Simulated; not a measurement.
# In4Tm2As4, PBE: a self-consistent calculation at fixed positions

Program: an electronic-structure code (development build), plane waves with its own PAW datasets. The cell is a known structure type with other elements put in, at an estimated volume. It was generated, and needn't be a real material.

## Input

Lengths are in Å, energies in eV and positions fractional. Keys for the starting density, mixing and convergence are left out.

```yaml
crystal:
  lattice:
    - [2.0819958, 3.60612009, 0.0]
    - [-2.0819958, 3.60612009, 0.0]
    - [0.0, 0.0, 17.86032957]
  atoms:
    - { symbol: In, position: [0.33333, 0.33334, 0.1736], spin: 0.0 }
    - { symbol: In, position: [0.66667, 0.66666, 0.6736], spin: 0.0 }
    - { symbol: In, position: [0.33333, 0.33334, 0.3264], spin: 0.0 }
    - { symbol: In, position: [0.66667, 0.66666, 0.8264], spin: 0.0 }
    - { symbol: Tm, position: [0.0, 0.0, 0.0], spin: 2.0 }
    - { symbol: Tm, position: [0.0, 0.0, 0.5], spin: 2.0 }
    - { symbol: As, position: [0.33333, 0.33334, 0.60916], spin: 0.0 }
    - { symbol: As, position: [0.66667, 0.66666, 0.10916], spin: 0.0 }
    - { symbol: As, position: [0.33333, 0.33334, 0.89084], spin: 0.0 }
    - { symbol: As, position: [0.66667, 0.66666, 0.39084], spin: 0.0 }
kpoints:
  mp_grid: { grid: [5, 5, 1], shift: [0.0, 0.0, 0.5] }
magnetization:
  spin_polarized: true
scf:
  occupations: { method: fermi_dirac, width: 0.0226 }
hamiltonian:
  pseudopotentials: { kind: paw }
  xc: pbe
basis:
  ecutwfc: 420
```

## Result

- Free energy: -67644.3555 eV per cell, -6764.4355 eV per atom (its zero depends on the PAW datasets)
- Energy extrapolated to zero smearing: -67644.3438 eV per cell
- Valence electrons: 158
- k-points at the start of the run: 5
- Spin: collinear
- Total spin moment of the cell: about 2.2 μB

Electrons near each atom are the smooth valence density's integral over a sphere (radii in Å: In 1.40, Tm 1.40, As 1.40). The spheres may overlap, only waves up to 11 Å⁻¹ are summed, and the values aren't ionic charges. The spin moments are the program's own, from other spheres that don't overlap.

| Atom | Electrons | Spin moment, μB |
|---|---|---|
| In 1 | 11.51 | 0.00 |
| In 2 | 11.51 | 0.00 |
| In 3 | 11.51 | 0.00 |
| In 4 | 11.51 | 0.00 |
| Tm 5 | 20.83 | 1.14 |
| Tm 6 | 20.83 | 1.14 |
| As 7 | 14.20 | 0.00 |
| As 8 | 14.20 | 0.00 |
| As 9 | 14.20 | 0.00 |
| As 10 | 14.20 | 0.00 |

Long-wave Fourier components of the smooth valence density, as its integral over the cell times exp(-iG·r), in electrons:

| h k l | d, Å | Re | Im |
|---|---|---|---|
| 0 0 2 | 8.930 | 27.0 | 0.00 |
| 0 0 4 | 4.465 | -21.2 | 0.00 |
| 0 1 0 | 3.606 | -5.43 | 0.00 |
| 1 0 0 | 3.606 | -5.43 | 0.00 |
| 1 1 0 | 3.606 | -5.43 | 0.00 |
| 0 1 1 | 3.535 | -1.92 | 0.00 |
| 0 1 -1 | 3.535 | 1.92 | 0.00 |
| 1 0 1 | 3.535 | -1.92 | 0.00 |
| 1 0 -1 | 3.535 | 1.92 | 0.00 |
| 1 1 1 | 3.535 | 1.92 | 0.00 |
| 1 1 -1 | 3.535 | -1.92 | 0.00 |
| 0 1 2 | 3.344 | 38.7 | 0.00 |
| 0 1 -2 | 3.344 | 38.7 | 0.00 |
| 1 0 2 | 3.344 | 38.7 | 0.00 |

This state isn't known to be the ground state. An open f shell has many self-consistent states, and a run often ends in a higher one.
